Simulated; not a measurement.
# Ag2S2, r2SCAN: a self-consistent calculation at fixed positions

Program: an electronic-structure code (development build), plane waves with its own PAW datasets. The cell is a known structure type with other elements put in, at an estimated volume, with no exact symmetry. It was generated, and needn't be a real material.

## Input

Lengths are in Å, energies in eV and positions fractional. Keys for the starting density, mixing and convergence are left out.

```yaml
crystal:
  lattice:
    - [4.19919327, 0.01428448, 0.00541089]
    - [-2.08722646, 3.63412843, 0.03779648]
    - [0.00872901, 0.07544142, 6.75465283]
  atoms:
    - { symbol: Ag, position: [0.301362, 0.640486, 0.008043] }
    - { symbol: Ag, position: [0.680259, 0.348286, 0.509061] }
    - { symbol: S, position: [0.302909, 0.642062, 0.378795] }
    - { symbol: S, position: [0.654817, 0.347203, 0.896689] }
kpoints:
  mp_grid: { grid: [5, 5, 3], shift: [0.0, 0.5, 0.0] }
magnetization:
  spin_polarized: false
scf:
  occupations: { method: methfessel_paxton, width: 0.0957 }
  lower_state_search: "off"
hamiltonian:
  pseudopotentials: { kind: paw }
  xc: r2scan
basis:
  ecutwfc: 500
```

## Result

- Free energy: -17018.5773 eV per cell, -4254.6443 eV per atom (its zero depends on the PAW datasets)
- Energy extrapolated to zero smearing: -17018.5768 eV per cell
- Valence electrons: 50
- k-points at the start of the run: 38
- Spin: not polarised

Electrons near each atom are the smooth valence density's integral over a sphere (radii in Å: Ag 1.40, S 1.32). The spheres may overlap, only waves up to 11 Å⁻¹ are summed, and the values aren't ionic charges.

| Atom | Electrons |
|---|---|
| Ag 1 | 17.99 |
| Ag 2 | 17.94 |
| S 3 | 5.19 |
| S 4 | 5.19 |

Long-wave Fourier components of the smooth valence density, as its integral over the cell times exp(-iG·r), in electrons:

| h k l | d, Å | Re | Im |
|---|---|---|---|
| 0 0 1 | 6.753 | 0.38 | -0.33 |
| 1 0 0 | 3.648 | -13.5 | -1.00 |
| 0 1 0 | 3.640 | -21.3 | -0.76 |
| 1 -1 0 | 3.627 | -17.5 | -0.63 |
| 0 0 2 | 3.377 | 28.0 | 3.14 |
| 0 1 1 | 3.235 | 3.36 | 17.7 |
| 1 0 1 | 3.228 | -3.86 | -21.0 |
| 1 -1 -1 | 3.207 | -4.72 | 18.3 |
| 1 0 -1 | 3.192 | 5.39 | -20.1 |
| 1 -1 1 | 3.183 | 4.26 | 19.1 |
| 0 1 -1 | 3.175 | -4.74 | 17.1 |
| 0 1 2 | 2.504 | -13.6 | -1.37 |
| 1 0 2 | 2.495 | -7.93 | -0.77 |
| 1 -1 -2 | 2.482 | -11.1 | -0.31 |

This state isn't known to be the ground state.
